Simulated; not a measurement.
# Si2Cu4Co2Se8, PBE: a self-consistent calculation at fixed positions

Program: an electronic-structure code (development build), plane waves with its own PAW datasets. The cell is a known structure type with other elements put in, then strained and with its atoms displaced. It was generated, and needn't be a real material.

## Input

Lengths are in Å, energies in eV and positions fractional. Keys for the starting density, mixing and convergence are left out.

```yaml
crystal:
  lattice:
    - [7.810333, 0.006278, -0.005191]
    - [0.005366, 6.665799, -0.001604]
    - [-0.004247, -0.001536, 6.37989]
  atoms:
    - { symbol: Si, position: [0.007318, 0.324341, 0.000682] }
    - { symbol: Si, position: [0.49345, 0.687132, 0.503431] }
    - { symbol: Cu, position: [0.249779, 0.186837, 0.492584] }
    - { symbol: Cu, position: [0.253906, 0.814538, 0.998192] }
    - { symbol: Cu, position: [0.743134, 0.171505, 0.489116] }
    - { symbol: Cu, position: [0.749789, 0.811586, 0.99878] }
    - { symbol: Co, position: [0.996881, 0.655804, 0.51117] }
    - { symbol: Co, position: [0.505758, 0.339841, 0.003386] }
    - { symbol: Se, position: [0.231471, 0.16056, 0.11673] }
    - { symbol: Se, position: [0.262348, 0.839119, 0.630609] }
    - { symbol: Se, position: [0.765414, 0.155724, 0.118709] }
    - { symbol: Se, position: [0.731467, 0.836055, 0.622724] }
    - { symbol: Se, position: [0.003703, 0.308515, 0.642673] }
    - { symbol: Se, position: [0.500639, 0.686235, 0.142982] }
    - { symbol: Se, position: [0.009625, 0.638109, 0.114472] }
    - { symbol: Se, position: [0.495274, 0.371743, 0.608468] }
kpoints:
  mp_grid: { grid: [3, 3, 3], shift: [0.5, 0.5, 0.5] }
magnetization:
  spin_polarized: false
scf:
  occupations: { method: gaussian, width: 0.1282 }
  lower_state_search: "off"
hamiltonian:
  pseudopotentials: { kind: paw }
  xc: pbe
basis:
  ecutwfc: 420
```

## Result

- Free energy: -81778.2194 eV per cell, -5111.1387 eV per atom (its zero depends on the PAW datasets)
- Energy extrapolated to zero smearing: -81778.1099 eV per cell
- Valence electrons: 246
- k-points at the start of the run: 14
- Spin: not polarised

Electrons near each atom are the smooth valence density's integral over a sphere (radii in Å: Si 1.40, Cu 1.40, Co 1.39, Se 1.40). The spheres may overlap, only waves up to 11 Å⁻¹ are summed, and the values aren't ionic charges.

| Atom | Electrons |
|---|---|
| Si 1 | 3.83 |
| Si 2 | 3.88 |
| Cu 3 | 18.66 |
| Cu 4 | 18.75 |
| Cu 5 | 18.59 |
| Cu 6 | 18.65 |
| Co 7 | 16.32 |
| Co 8 | 16.31 |
| Se 9 | 15.25 |
| Se 10 | 15.24 |
| Se 11 | 15.19 |
| Se 12 | 15.23 |
| Se 13 | 15.25 |
| Se 14 | 15.28 |
| Se 15 | 15.25 |
| Se 16 | 15.23 |

Long-wave Fourier components of the smooth valence density, as its integral over the cell times exp(-iG·r), in electrons:

| h k l | d, Å | Re | Im |
|---|---|---|---|
| 1 0 0 | 7.810 | -0.96 | -1.05 |
| 0 1 0 | 6.666 | 9.96 | 1.43 |
| 0 0 1 | 6.380 | 0.85 | -0.15 |
| 1 1 0 | 5.074 | -0.70 | 13.1 |
| 1 -1 0 | 5.066 | 1.20 | -9.35 |
| 1 0 -1 | 4.944 | -18.2 | -1.59 |
| 1 0 1 | 4.938 | -16.0 | 0.93 |
| 0 1 -1 | 4.610 | 2.56 | 31.3 |
| 0 1 1 | 4.608 | -2.22 | 29.7 |
| 1 1 -1 | 3.974 | 9.92 | -2.41 |
| 1 1 1 | 3.969 | 12.3 | -1.93 |
| 1 -1 -1 | 3.968 | 6.09 | -2.45 |
| 1 -1 1 | 3.966 | 7.73 | 0.56 |
| 2 0 0 | 3.905 | -31.8 | -4.07 |

This state isn't known to be the ground state.
